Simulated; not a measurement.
# Ba8Zn8P8F8, PBE: a self-consistent calculation at fixed positions

Program: an electronic-structure code (development build), plane waves with its own PAW datasets. The cell is strained, with displaced atoms. It was generated, and needn't be a real material.

## Input

Lengths are in Å, energies in eV and positions fractional. Keys for the starting density, mixing and convergence are left out.

```yaml
crystal:
  lattice:
    - [8.365707, 0.182664, 0.095166]
    - [0.182664, 8.003997, 0.034638]
    - [4.291125, 0.13074, 9.953189]
  atoms:
    - { symbol: Ba, position: [0.472169, 0.153525, 0.326913] }
    - { symbol: Ba, position: [0.492306, 0.64794, 0.328049] }
    - { symbol: Ba, position: [0.923188, 0.069885, 0.349815] }
    - { symbol: Ba, position: [0.950905, 0.576375, 0.352595] }
    - { symbol: Ba, position: [0.024596, 0.40615, 0.664676] }
    - { symbol: Ba, position: [0.02496, 0.849237, 0.655576] }
    - { symbol: Ba, position: [0.502133, 0.369125, 0.692212] }
    - { symbol: Ba, position: [0.535812, 0.898339, 0.692668] }
    - { symbol: Zn, position: [0.129442, 0.391105, 0.009776] }
    - { symbol: Zn, position: [0.111413, 0.891788, 0.004959] }
    - { symbol: Zn, position: [0.632146, 0.3822, 0.992166] }
    - { symbol: Zn, position: [0.664564, 0.84707, 0.97979] }
    - { symbol: Zn, position: [0.401402, 0.118274, 0.011676] }
    - { symbol: Zn, position: [0.301775, 0.611592, 0.981565] }
    - { symbol: Zn, position: [0.90044, 0.094655, 0.985616] }
    - { symbol: Zn, position: [0.932678, 0.66464, 0.998095] }
    - { symbol: P, position: [0.32074, 0.392182, 0.101842] }
    - { symbol: P, position: [0.334397, 0.896062, 0.15724] }
    - { symbol: P, position: [0.771084, 0.366059, 0.161068] }
    - { symbol: P, position: [0.821291, 0.894595, 0.173022] }
    - { symbol: P, position: [0.192909, 0.156828, 0.846674] }
    - { symbol: P, position: [0.227342, 0.634153, 0.850307] }
    - { symbol: P, position: [0.715242, 0.127851, 0.837663] }
    - { symbol: P, position: [0.673381, 0.634575, 0.879599] }
    - { symbol: F, position: [0.415337, 0.325147, 0.497786] }
    - { symbol: F, position: [0.354535, 0.857592, 0.490424] }
    - { symbol: F, position: [0.840622, 0.384321, 0.498399] }
    - { symbol: F, position: [0.852394, 0.866746, 0.491879] }
    - { symbol: F, position: [0.084563, 0.146663, 0.507508] }
    - { symbol: F, position: [0.10528, 0.607851, 0.505633] }
    - { symbol: F, position: [0.610627, 0.11021, 0.542692] }
    - { symbol: F, position: [0.61657, 0.634591, 0.508633] }
kpoints:
  mp_grid: { grid: [3, 3, 2], shift: [0.5, 0.0, 0.0] }
magnetization:
  spin_polarized: false
scf:
  occupations: { method: cold, width: 0.0166 }
  lower_state_search: "off"
hamiltonian:
  pseudopotentials: { kind: paw }
  xc: pbe
basis:
  ecutwfc: 420
```

## Result

- Free energy: -86687.6486 eV per cell, -2708.9890 eV per atom (its zero depends on the PAW datasets)
- Energy extrapolated to zero smearing: -86687.6486 eV per cell
- Valence electrons: 272
- k-points at the start of the run: 10
- Spin: not polarised

Electrons near each atom are the smooth valence density's integral over a sphere (radii in Å: Ba 1.40, Zn 1.40, P 1.39, F 0.96). The spheres may overlap, only waves up to 11 Å⁻¹ are summed, and the values aren't ionic charges.

| Atom | Electrons |
|---|---|
| Ba 1 | 7.46 |
| Ba 2 | 7.40 |
| Ba 3 | 7.54 |
| Ba 4 | 7.51 |
| Ba 5 | 7.42 |
| Ba 6 | 7.39 |
| Ba 7 | 7.41 |
| Ba 8 | 7.46 |
| Zn 9 | 11.60 |
| Zn 10 | 11.40 |
| Zn 11 | 11.43 |
| Zn 12 | 11.55 |
| Zn 13 | 11.39 |
| Zn 14 | 12.31 |
| Zn 15 | 11.35 |
| Zn 16 | 11.31 |
| P 17 | 4.86 |
| P 18 | 4.43 |
| P 19 | 4.39 |
| P 20 | 4.60 |
| P 21 | 4.52 |
| P 22 | 5.50 |
| P 23 | 4.50 |
| P 24 | 4.81 |
| F 25 | 6.74 |
| F 26 | 6.71 |
| F 27 | 6.76 |
| F 28 | 6.77 |
| F 29 | 6.68 |
| F 30 | 6.77 |
| F 31 | 6.76 |
| F 32 | 6.70 |

Long-wave Fourier components of the smooth valence density, as its integral over the cell times exp(-iG·r), in electrons:

| h k l | d, Å | Re | Im |
|---|---|---|---|
| 0 0 1 | 9.903 | 24.6 | 6.02 |
| 0 1 0 | 7.998 | 0.85 | 4.07 |
| 1 0 1 | 7.762 | 6.78 | -10.7 |
| 1 0 0 | 7.640 | 4.53 | 4.42 |
| 0 1 1 | 6.245 | 0.35 | 1.87 |
| 0 1 -1 | 6.199 | 0.35 | 4.58 |
| 1 1 1 | 5.698 | -1.45 | 10.8 |
| 1 1 0 | 5.632 | -1.66 | 19.2 |
| 1 -1 1 | 5.451 | 0.85 | 0.12 |
| 1 -1 0 | 5.423 | 0.29 | -2.85 |
| 1 0 2 | 5.237 | 8.85 | -4.34 |
| 1 0 -1 | 5.126 | 3.02 | -8.29 |
| 0 0 2 | 4.952 | 98.0 | 4.68 |
| 1 1 2 | 4.451 | 4.49 | 16.1 |

This state isn't known to be the ground state.
